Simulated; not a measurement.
# S4Rb4Mn2, r2SCAN: a self-consistent calculation at fixed positions

Program: an electronic-structure code (development build), plane waves with its own PAW datasets. The cell matches entry 1539892 of the Crystallography Open Database, at 1.030 times its volume per atom.

## Input

Lengths are in Å, energies in eV and positions fractional. Keys for the starting density, mixing and convergence are left out.

```yaml
crystal:
  lattice:
    - [-3.59411405, 6.6338894, 3.17810759]
    - [3.59411405, -6.6338894, 3.17810759]
    - [3.59411405, 6.6338894, -3.17810759]
  atoms:
    - { symbol: S, position: [0.8996, 0.1873, 0.0869] }
    - { symbol: S, position: [0.1004, 0.8127, 0.9131] }
    - { symbol: S, position: [0.6004, 0.6873, 0.2877] }
    - { symbol: S, position: [0.3996, 0.3127, 0.7123] }
    - { symbol: Rb, position: [0.14885, 0.3449, 0.49375] }
    - { symbol: Rb, position: [0.85115, 0.6551, 0.50625] }
    - { symbol: Rb, position: [0.35115, 0.8449, 0.19605] }
    - { symbol: Rb, position: [0.64885, 0.1551, 0.80395] }
    - { symbol: Mn, position: [0.25, 0.25, 0.0] }
    - { symbol: Mn, position: [0.75, 0.75, 0.0] }
kpoints:
  mp_grid: { grid: [3, 4, 3], shift: [0.5, 0.5, 0.5] }
magnetization:
  spin_polarized: false
scf:
  occupations: { method: gaussian, width: 0.0212 }
  lower_state_search: "off"
hamiltonian:
  pseudopotentials: { kind: paw }
  xc: r2scan
basis:
  ecutwfc: 500
```

## Result

- Free energy: -24548.6615 eV per cell, -2454.8662 eV per atom (its zero depends on the PAW datasets)
- Energy extrapolated to zero smearing: -24548.6595 eV per cell
- Valence electrons: 90
- k-points at the start of the run: 18
- Spin: not polarised

Electrons near each atom are the smooth valence density's integral over a sphere (radii in Å: S 1.32, Rb 1.40, Mn 1.40). The spheres may overlap, only waves up to 11 Å⁻¹ are summed, and the values aren't ionic charges.

| Atom | Electrons |
|---|---|
| S 1 | 5.29 |
| S 2 | 5.29 |
| S 3 | 5.29 |
| S 4 | 5.29 |
| Rb 5 | 7.47 |
| Rb 6 | 7.47 |
| Rb 7 | 7.47 |
| Rb 8 | 7.47 |
| Mn 9 | 14.20 |
| Mn 10 | 14.20 |

Long-wave Fourier components of the smooth valence density, as its integral over the cell times exp(-iG·r), in electrons:

| h k l | d, Å | Re | Im |
|---|---|---|---|
| 1 -1 1 | 6.634 | 25.2 | 0.00 |
| 0 0 1 | 6.320 | 24.0 | 0.00 |
| 1 -1 0 | 6.320 | 24.0 | 0.00 |
| 0 1 -2 | 3.868 | -3.80 | 0.00 |
| 1 0 1 | 3.868 | -3.80 | 0.00 |
| 1 -2 1 | 3.868 | 3.80 | 0.00 |
| 2 -1 0 | 3.868 | 3.80 | 0.00 |
| 1 -1 2 | 3.767 | 32.5 | 0.00 |
| 2 -2 1 | 3.767 | 32.5 | 0.00 |
| 1 -1 -1 | 3.594 | 5.27 | 0.00 |
| 2 -2 2 | 3.317 | -3.86 | 0.00 |
| 1 1 -1 | 3.178 | 8.19 | 0.00 |
| 0 0 2 | 3.160 | 20.6 | 0.00 |
| 2 -2 0 | 3.160 | 20.6 | 0.00 |

This state isn't known to be the ground state.
